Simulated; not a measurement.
# LiCl4, HSE06: a self-consistent calculation at fixed positions

Program: an electronic-structure code (development build), plane waves with its own PAW datasets. The system is an isolated atom, molecule or cluster in a periodic box.

## Input

Lengths are in Å, energies in eV and positions fractional. Keys for the starting density, mixing and convergence are left out.

```yaml
crystal:
  lattice:
    - [12.79276, 0.0, 0.0]
    - [0.0, 12.768612, 0.0]
    - [0.0, 0.0, 10.747013]
  atoms:
    - { symbol: Li, position: [0.493199436, 0.507617375, 0.495426661] }
    - { symbol: Cl, position: [0.587787454, 0.374928291, 0.5545447] }
    - { symbol: Cl, position: [0.374220586, 0.405927982, 0.487766893] }
    - { symbol: Cl, position: [0.397678298, 0.625071709, 0.4454553] }
    - { symbol: Cl, position: [0.625779414, 0.604030821, 0.52260061] }
kpoints:
  mp_grid: { grid: [1, 1, 1], shift: [0, 0, 0] }
magnetization:
  spin_polarized: true
scf:
  occupations: { method: fermi_dirac }
hamiltonian:
  pseudopotentials: { kind: paw }
  xc: hse06
basis:
  ecutwfc: 420
```

## Result

- Free energy: -4524.7387 eV per cell, -904.9477 eV per atom (its zero depends on the PAW datasets)
- Energy extrapolated to zero smearing: -4524.7382 eV per cell
- Valence electrons: 31
- k-points at the start of the run: 1
- Spin: collinear
- Total spin moment of the cell: about 3.0 μB

Electrons near each atom are the smooth valence density's integral over a sphere (radii in Å: Li 1.40, Cl 1.28). The spheres may overlap, only waves up to 11 Å⁻¹ are summed, and the values aren't ionic charges. The spin moments are the program's own, from other spheres that don't overlap.

| Atom | Electrons | Spin moment, μB |
|---|---|---|
| Li 1 | 4.16 | 0.00 |
| Cl 2 | 5.97 | 0.54 |
| Cl 3 | 6.01 | 0.46 |
| Cl 4 | 6.02 | 0.42 |
| Cl 5 | 5.97 | 0.50 |

Long-wave Fourier components of the smooth valence density, as its integral over the cell times exp(-iG·r), in electrons:

| h k l | d, Å | Re | Im |
|---|---|---|---|
| 1 0 0 | 12.793 | -23.4 | -0.66 |
| 0 1 0 | 12.769 | -23.3 | 0.48 |
| 0 0 1 | 10.747 | -28.4 | 0.35 |
| 1 1 0 | 9.037 | 17.5 | 0.55 |
| 1 -1 0 | 9.037 | 17.9 | 0.74 |
| 1 0 1 | 8.229 | 18.0 | 0.29 |
| 1 0 -1 | 8.229 | 24.8 | 0.96 |
| 0 1 1 | 8.222 | 23.6 | -0.65 |
| 0 1 -1 | 8.222 | 19.2 | -0.20 |
| 1 1 1 | 6.917 | -15.3 | -0.64 |
| 1 1 -1 | 6.917 | -16.4 | -0.42 |
| 1 -1 1 | 6.917 | -12.4 | -0.17 |
| 1 -1 -1 | 6.917 | -20.9 | -1.23 |
| 2 0 0 | 6.396 | 6.75 | 0.66 |

This state isn't known to be the ground state.
